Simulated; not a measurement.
# Si6Ca10, a composed functional: a self-consistent calculation at fixed positions

Program: an electronic-structure code (development build), plane waves with its own PAW datasets. The cell is a known structure type with other elements put in, at an estimated volume. It was generated, and needn't be a real material.

## Input

Lengths are in Å, energies in eV and positions fractional. Keys for the starting density, mixing and convergence are left out.

```yaml
crystal:
  lattice:
    - [0.0, 7.563782, 0.0]
    - [7.563782, 0.0, 0.0]
    - [3.781891, 3.781891, -7.296056]
  atoms:
    - { symbol: Si, position: [0.25, 0.25, 0.5] }
    - { symbol: Si, position: [0.75, 0.75, 0.5] }
    - { symbol: Ca, position: [0.81805, 0.31805, 0.72004] }
    - { symbol: Ca, position: [0.31805, 0.46191, 0.72004] }
    - { symbol: Ca, position: [0.46191, 0.96191, 0.72004] }
    - { symbol: Ca, position: [0.96191, 0.81805, 0.72004] }
    - { symbol: Ca, position: [0.68195, 0.53809, 0.27996] }
    - { symbol: Ca, position: [0.18195, 0.68195, 0.27996] }
    - { symbol: Ca, position: [0.03809, 0.18195, 0.27996] }
    - { symbol: Ca, position: [0.53809, 0.03809, 0.27996] }
    - { symbol: Si, position: [0.882, 0.382, 0.0] }
    - { symbol: Si, position: [0.382, 0.118, 0.0] }
    - { symbol: Si, position: [0.118, 0.618, 0.0] }
    - { symbol: Si, position: [0.618, 0.882, 0.0] }
    - { symbol: Ca, position: [0.0, 0.0, 0.0] }
    - { symbol: Ca, position: [0.5, 0.5, 0.0] }
kpoints:
  mp_grid: { grid: [3, 3, 3], shift: [0.0, 0.0, 0.5] }
magnetization:
  spin_polarized: false
scf:
  occupations: { method: gaussian, width: 0.0828 }
  lower_state_search: "off"
hamiltonian:
  pseudopotentials: { kind: paw }
  xc: { exchange: r2scan, correlation: pbesol }
basis:
  ecutwfc: 500
```

## Result

- Free energy: -22108.9434 eV per cell, -1381.8090 eV per atom (its zero depends on the PAW datasets)
- Energy extrapolated to zero smearing: -22108.9396 eV per cell
- Valence electrons: 124
- k-points at the start of the run: 6
- Spin: not polarised

Electrons near each atom are the smooth valence density's integral over a sphere (radii in Å: Si 1.40, Ca 1.40). The spheres may overlap, only waves up to 11 Å⁻¹ are summed, and the values aren't ionic charges.

| Atom | Electrons |
|---|---|
| Si 1 | 3.12 |
| Si 2 | 3.12 |
| Ca 3 | 8.43 |
| Ca 4 | 8.43 |
| Ca 5 | 8.43 |
| Ca 6 | 8.43 |
| Ca 7 | 8.43 |
| Ca 8 | 8.43 |
| Ca 9 | 8.43 |
| Ca 10 | 8.43 |
| Si 11 | 3.38 |
| Si 12 | 3.38 |
| Si 13 | 3.38 |
| Si 14 | 3.38 |
| Ca 15 | 8.49 |
| Ca 16 | 8.49 |

Long-wave Fourier components of the smooth valence density, as its integral over the cell times exp(-iG·r), in electrons:

| h k l | d, Å | Re | Im |
|---|---|---|---|
| 0 0 1 | 7.296 | 11.4 | 0.00 |
| 1 1 1 | 5.348 | 3.72 | 0.00 |
| 1 -1 0 | 5.348 | 3.72 | 0.00 |
| 1 1 0 | 4.314 | 6.29 | 0.00 |
| 1 -1 1 | 4.314 | 6.29 | 0.00 |
| 1 -1 -1 | 4.314 | 6.29 | 0.00 |
| 1 1 2 | 4.314 | 6.29 | 0.00 |
| 0 2 1 | 3.782 | -15.4 | 0.00 |
| 2 0 1 | 3.782 | -15.4 | 0.00 |
| 0 0 2 | 3.648 | -24.8 | 0.00 |
| 0 2 0 | 3.358 | 15.4 | 0.00 |
| 0 2 2 | 3.358 | 15.4 | 0.00 |
| 2 0 0 | 3.358 | 15.4 | 0.00 |
| 2 0 2 | 3.358 | 15.4 | 0.00 |

This state isn't known to be the ground state.
